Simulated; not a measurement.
# H2KGa2, r2SCAN: a self-consistent calculation at fixed positions

Program: an electronic-structure code (development build), plane waves with its own PAW datasets. The cell is a known structure type with other elements put in, at an estimated volume. It was generated, and needn't be a real material.

## Input

Lengths are in Å, energies in eV and positions fractional. Keys for the starting density, mixing and convergence are left out.

```yaml
crystal:
  lattice:
    - [2.283894, 3.955818, 0.0]
    - [-2.283894, 3.955818, 0.0]
    - [0.0, 0.0, 4.941495]
  atoms:
    - { symbol: H, position: [0.3333, 0.3334, 0.1232] }
    - { symbol: H, position: [0.6667, 0.6666, 0.8768] }
    - { symbol: K, position: [0.0, 0.0, 0.0] }
    - { symbol: Ga, position: [0.3333, 0.3334, 0.468] }
    - { symbol: Ga, position: [0.6667, 0.6666, 0.532] }
kpoints:
  mp_grid: { grid: [5, 5, 4], shift: [0.0, 0.0, 0.0] }
magnetization:
  spin_polarized: false
scf:
  occupations: { method: fermi_dirac }
  lower_state_search: "off"
hamiltonian:
  pseudopotentials: { kind: paw }
  xc: r2scan
basis:
  ecutwfc: 500
```

## Result

- Free energy: -9155.3284 eV per cell, -1831.0657 eV per atom (its zero depends on the PAW datasets)
- Energy extrapolated to zero smearing: -9155.3059 eV per cell
- Valence electrons: 37
- k-points at the start of the run: 33
- Spin: not polarised

Electrons near each atom are the smooth valence density's integral over a sphere (radii in Å: H 0.66, K 1.40, Ga 1.40). The spheres may overlap, only waves up to 11 Å⁻¹ are summed, and the values aren't ionic charges.

| Atom | Electrons |
|---|---|
| H 1 | 0.67 |
| H 2 | 0.67 |
| K 3 | 7.84 |
| Ga 4 | 11.98 |
| Ga 5 | 11.98 |

Long-wave Fourier components of the smooth valence density, as its integral over the cell times exp(-iG·r), in electrons:

| h k l | d, Å | Re | Im |
|---|---|---|---|
| 0 0 1 | 4.941 | -13.5 | 0.00 |
| 0 1 0 | 3.956 | -5.04 | 0.00 |
| 1 0 0 | 3.956 | -5.03 | 0.00 |
| 1 1 0 | 3.956 | -5.03 | 0.00 |
| 0 1 1 | 3.088 | 9.54 | 0.00 |
| 0 1 -1 | 3.088 | 17.7 | 0.00 |
| 1 0 1 | 3.088 | 9.54 | 0.00 |
| 1 0 -1 | 3.088 | 17.7 | 0.00 |
| 1 1 1 | 3.088 | 17.7 | 0.00 |
| 1 1 -1 | 3.088 | 9.54 | 0.00 |
| 0 0 2 | 2.471 | 19.0 | 0.00 |
| 1 2 0 | 2.284 | 20.1 | 0.00 |
| 1 -1 0 | 2.284 | 20.1 | 0.00 |
| 2 1 0 | 2.284 | 20.1 | 0.00 |

This state isn't known to be the ground state.
